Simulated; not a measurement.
# Co2F4, a composed functional: a self-consistent calculation at fixed positions

Program: an electronic-structure code (development build), plane waves with its own PAW datasets. The cell is a known structure type with other elements put in, at an estimated volume. It was generated, and needn't be a real material.

## Input

Lengths are in Å, energies in eV and positions fractional. Keys for the starting density, mixing and convergence are left out.

```yaml
crystal:
  lattice:
    - [4.438982, 0.0, 0.0]
    - [0.0, 4.438982, 0.0]
    - [0.0, 0.0, 2.896918]
  atoms:
    - { symbol: Co, position: [0.0, 0.0, 0.0], spin: 3.0 }
    - { symbol: Co, position: [0.5, 0.5, 0.5], spin: -3.0 }
    - { symbol: F, position: [0.3028, 0.3028, 0.0] }
    - { symbol: F, position: [0.1972, 0.8028, 0.5] }
    - { symbol: F, position: [0.6972, 0.6972, 0.0] }
    - { symbol: F, position: [0.8028, 0.1972, 0.5] }
kpoints:
  mp_grid: { grid: [4, 4, 6], shift: [0, 0, 0] }
magnetization:
  spin_polarized: true
scf:
  occupations: { method: fermi_dirac }
hamiltonian:
  pseudopotentials: { kind: paw }
  xc:
    exchange: hjs_pbesol
    correlation: pbesol
    exx: { coeff: 0.217, omega: 0.154 }
basis:
  ecutwfc: 420
```

## Result

- Free energy: -13410.1717 eV per cell, -2235.0286 eV per atom (its zero depends on the PAW datasets)
- Energy extrapolated to zero smearing: -13410.1717 eV per cell
- Valence electrons: 62
- k-points at the start of the run: 28
- Spin: collinear
- Total spin moment of the cell: about 0.0 μB

Electrons near each atom are the smooth valence density's integral over a sphere (radii in Å: Co 1.39, F 0.96). The spheres may overlap, only waves up to 11 Å⁻¹ are summed, and the values aren't ionic charges. The spin moments are the program's own, from other spheres that don't overlap.

| Atom | Electrons | Spin moment, μB |
|---|---|---|
| Co 1 | 17.50 | 2.54 |
| Co 2 | 17.50 | -2.54 |
| F 3 | 6.86 | -0.03 |
| F 4 | 6.86 | 0.03 |
| F 5 | 6.86 | -0.03 |
| F 6 | 6.86 | 0.03 |

Long-wave Fourier components of the smooth valence density, as its integral over the cell times exp(-iG·r), in electrons:

| h k l | d, Å | Re | Im |
|---|---|---|---|
| 1 1 0 | 3.139 | 27.8 | 0.00 |
| 1 -1 0 | 3.139 | 27.8 | 0.00 |
| 0 1 1 | 2.426 | 15.9 | 0.00 |
| 0 1 -1 | 2.426 | 15.9 | 0.00 |
| 1 0 1 | 2.426 | 15.9 | 0.00 |
| 1 0 -1 | 2.426 | 15.9 | 0.00 |
| 0 2 0 | 2.220 | 6.97 | 0.00 |
| 2 0 0 | 2.220 | 6.97 | 0.00 |
| 1 1 1 | 2.129 | -15.3 | 0.00 |
| 1 1 -1 | 2.129 | -15.3 | 0.00 |
| 1 -1 1 | 2.129 | 15.3 | 0.00 |
| 1 -1 -1 | 2.129 | 15.3 | 0.00 |
| 1 2 0 | 1.985 | 9.28 | 0.00 |
| 1 -2 0 | 1.985 | -9.28 | 0.00 |

This state isn't known to be the ground state.
